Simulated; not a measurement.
# Er2RhIn, PBE: a self-consistent calculation at fixed positions

Program: an electronic-structure code (development build), plane waves with its own PAW datasets. The cell is a known structure type with other elements put in, then strained and with its atoms displaced. It was generated, and needn't be a real material.

## Input

Lengths are in Å, energies in eV and positions fractional. Keys for the starting density, mixing and convergence are left out.

```yaml
crystal:
  lattice:
    - [3.426778, -0.009564, 0.031176]
    - [-0.009564, 3.434375, -0.014037]
    - [0.067896, -0.03057, 7.371722]
  atoms:
    - { symbol: Er, position: [0.481716, 0.514194, 0.216155] }
    - { symbol: Er, position: [0.477881, 0.515757, 0.781763] }
    - { symbol: Rh, position: [0.980231, 0.93844, 0.99876] }
    - { symbol: In, position: [0.003011, 0.960751, 0.519098] }
kpoints:
  mp_grid: { grid: [5, 5, 3], shift: [0.0, 0.5, 0.0] }
magnetization:
  spin_polarized: false
scf:
  occupations: { method: fermi_dirac }
  lower_state_search: "off"
hamiltonian:
  pseudopotentials: { kind: paw }
  xc: pbe
basis:
  ecutwfc: 420
```

## Result

- Free energy: -36174.8228 eV per cell, -9043.7057 eV per atom (its zero depends on the PAW datasets)
- Energy extrapolated to zero smearing: -36174.2759 eV per cell
- Valence electrons: 74
- k-points at the start of the run: 38
- Spin: not polarised

Electrons near each atom are the smooth valence density's integral over a sphere (radii in Å: Er 1.40, Rh 1.40, In 1.40). The spheres may overlap, only waves up to 11 Å⁻¹ are summed, and the values aren't ionic charges.

| Atom | Electrons |
|---|---|
| Er 1 | 20.14 |
| Er 2 | 20.20 |
| Rh 3 | 16.31 |
| In 4 | 11.58 |

Long-wave Fourier components of the smooth valence density, as its integral over the cell times exp(-iG·r), in electrons:

| h k l | d, Å | Re | Im |
|---|---|---|---|
| 0 0 1 | 7.371 | 12.4 | 1.59 |
| 0 0 2 | 3.685 | -8.88 | -2.33 |
| 0 1 0 | 3.434 | -12.2 | 9.58 |
| 1 0 0 | 3.426 | -11.0 | -2.68 |
| 1 0 1 | 3.129 | -2.46 | 1.78 |
| 0 1 -1 | 3.123 | -2.93 | 1.93 |
| 0 1 1 | 3.103 | -3.73 | 3.83 |
| 1 0 -1 | 3.086 | -3.15 | -0.26 |
| 1 0 2 | 2.533 | 38.6 | 2.94 |
| 0 1 -2 | 2.523 | 37.4 | 3.75 |
| 0 1 2 | 2.502 | 37.7 | 1.69 |
| 1 0 -2 | 2.487 | 37.8 | 4.96 |
| 0 0 3 | 2.457 | -11.5 | 2.09 |
| 1 -1 0 | 2.432 | 38.5 | 1.59 |

This state isn't known to be the ground state.
